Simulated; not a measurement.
# ZrGa2, PBE: a self-consistent calculation at fixed positions

Program: an electronic-structure code (development build), plane waves with its own PAW datasets. The cell is a known structure type with other elements put in, at an estimated volume. It was generated, and needn't be a real material.

## Input

Lengths are in Å, energies in eV and positions fractional. Keys for the starting density, mixing and convergence are left out.

```yaml
crystal:
  lattice:
    - [0.0, 3.070679, 3.070679]
    - [3.070679, 0.0, 3.070679]
    - [3.070679, 3.070679, 0.0]
  atoms:
    - { symbol: Zr, position: [0.0, 0.0, 0.0] }
    - { symbol: Ga, position: [0.25, 0.25, 0.25] }
    - { symbol: Ga, position: [0.75, 0.75, 0.75] }
kpoints:
  mp_grid: { grid: [5, 5, 5], shift: [0.0, 0.0, 0.0] }
magnetization:
  spin_polarized: false
scf:
  occupations: { method: fermi_dirac }
  lower_state_search: "off"
hamiltonian:
  pseudopotentials: { kind: paw }
  xc: pbe
basis:
  ecutwfc: 420
```

## Result

- Free energy: -11749.5896 eV per cell, -3916.5299 eV per atom (its zero depends on the PAW datasets)
- Energy extrapolated to zero smearing: -11749.5611 eV per cell
- Valence electrons: 38
- k-points at the start of the run: 10
- Spin: not polarised

Electrons near each atom are the smooth valence density's integral over a sphere (radii in Å: Zr 1.40, Ga 1.40). The spheres may overlap, only waves up to 11 Å⁻¹ are summed, and the values aren't ionic charges.

| Atom | Electrons |
|---|---|
| Zr 1 | 10.39 |
| Ga 2 | 12.17 |
| Ga 3 | 12.17 |

Long-wave Fourier components of the smooth valence density, as its integral over the cell times exp(-iG·r), in electrons:

| h k l | d, Å | Re | Im |
|---|---|---|---|
| 0 0 1 | 3.546 | 7.00 | 0.00 |
| 0 1 0 | 3.546 | 7.00 | 0.00 |
| 1 0 0 | 3.546 | 7.00 | 0.00 |
| 1 1 1 | 3.546 | 7.00 | 0.00 |
| 0 1 1 | 3.071 | -12.3 | 0.00 |
| 1 0 1 | 3.071 | -12.3 | 0.00 |
| 1 1 0 | 3.071 | -12.3 | 0.00 |
| 0 1 -1 | 2.171 | 18.4 | 0.00 |
| 1 0 -1 | 2.171 | 18.4 | 0.00 |
| 1 1 2 | 2.171 | 18.4 | 0.00 |
| 1 2 1 | 2.171 | 18.4 | 0.00 |
| 1 -1 0 | 2.171 | 18.4 | 0.00 |
| 2 1 1 | 2.171 | 18.4 | 0.00 |
| 0 1 2 | 1.852 | 2.65 | 0.00 |

This state isn't known to be the ground state.
